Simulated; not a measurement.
# Bi4Ba8Sb7, r2SCAN: a self-consistent calculation at fixed positions

Program: an electronic-structure code (development build), plane waves with its own PAW datasets. The cell is a crystal's, with a point defect. It was generated, and needn't be a real material.

## Input

Lengths are in Å, energies in eV and positions fractional. Keys for the starting density, mixing and convergence are left out.

```yaml
crystal:
  lattice:
    - [-2.374701, 11.359368, 4.873638]
    - [7.167172, -3.786963, 4.895713]
    - [2.407174, 3.807249, -4.906326]
  atoms:
    - { symbol: Bi, position: [0.990602, 0.971404, 0.961935] }
    - { symbol: Bi, position: [0.018011, 0.526589, 0.494138] }
    - { symbol: Bi, position: [0.519554, 0.495044, 0.994432] }
    - { symbol: Bi, position: [0.475243, 0.975896, 0.526416] }
    - { symbol: Ba, position: [0.379271, 0.61902, 0.495387] }
    - { symbol: Ba, position: [0.361226, 0.105867, 0.053649] }
    - { symbol: Ba, position: [0.864547, 0.1186, 0.513004] }
    - { symbol: Ba, position: [0.86054, 0.586956, 0.007314] }
    - { symbol: Ba, position: [0.145074, 0.370822, 0.981443] }
    - { symbol: Ba, position: [0.150797, 0.915029, 0.491967] }
    - { symbol: Ba, position: [0.636754, 0.871496, 0.935848] }
    - { symbol: Ba, position: [0.631497, 0.400029, 0.491922] }
    - { symbol: Sb, position: [0.340887, 0.724461, 0.055694] }
    - { symbol: Sb, position: [0.350889, 0.250325, 0.615485] }
    - { symbol: Sb, position: [0.858417, 0.270523, 0.097265] }
    - { symbol: Sb, position: [0.84479, 0.727911, 0.61345] }
    - { symbol: Sb, position: [0.155467, 0.272751, 0.390038] }
    - { symbol: Sb, position: [0.644053, 0.741601, 0.4223] }
    - { symbol: Sb, position: [0.655736, 0.260229, 0.931358] }
kpoints:
  mp_grid: { grid: [2, 2, 3], shift: [0.0, 0.0, 0.5] }
magnetization:
  spin_polarized: false
scf:
  occupations: { method: fermi_dirac, width: 0.1063 }
  lower_state_search: "off"
hamiltonian:
  pseudopotentials: { kind: paw }
  xc: r2scan
basis:
  ecutwfc: 500
```

## Result

- Free energy: -142870.7396 eV per cell, -7519.5126 eV per atom (its zero depends on the PAW datasets)
- Energy extrapolated to zero smearing: -142870.6111 eV per cell
- Valence electrons: 245
- k-points at the start of the run: 8
- Spin: not polarised

Electrons near each atom are the smooth valence density's integral over a sphere (radii in Å: Bi 1.40, Ba 1.40, Sb 1.40). The spheres may overlap, only waves up to 11 Å⁻¹ are summed, and the values aren't ionic charges.

| Atom | Electrons |
|---|---|
| Bi 1 | 12.87 |
| Bi 2 | 12.85 |
| Bi 3 | 12.86 |
| Bi 4 | 12.84 |
| Ba 5 | 7.42 |
| Ba 6 | 7.36 |
| Ba 7 | 7.34 |
| Ba 8 | 7.40 |
| Ba 9 | 7.40 |
| Ba 10 | 7.37 |
| Ba 11 | 7.38 |
| Ba 12 | 7.40 |
| Sb 13 | 13.12 |
| Sb 14 | 13.16 |
| Sb 15 | 13.15 |
| Sb 16 | 13.17 |
| Sb 17 | 13.17 |
| Sb 18 | 13.20 |
| Sb 19 | 13.19 |

Long-wave Fourier components of the smooth valence density, as its integral over the cell times exp(-iG·r), in electrons:

| h k l | d, Å | Re | Im |
|---|---|---|---|
| 1 0 0 | 11.966 | -9.80 | 9.09 |
| 0 1 0 | 8.594 | -9.95 | -9.11 |
| 1 -1 0 | 8.081 | 12.3 | 3.48 |
| 0 0 1 | 6.259 | -7.62 | 1.94 |
| 1 1 0 | 6.234 | -11.1 | -13.8 |
| 1 -1 1 | 6.008 | 11.8 | 12.3 |
| 0 1 -1 | 6.005 | -0.02 | -21.2 |
| 2 0 0 | 5.983 | 10.5 | 12.1 |
| 1 0 1 | 5.707 | -11.8 | 6.09 |
| 2 -1 0 | 5.674 | 11.5 | -1.09 |
| 1 0 -1 | 5.399 | 4.26 | 17.3 |
| 2 -1 1 | 4.900 | 17.8 | 4.45 |
| 1 1 -1 | 4.896 | 79.8 | 4.13 |
| 2 0 1 | 4.478 | -8.64 | 13.5 |

This state isn't known to be the ground state.
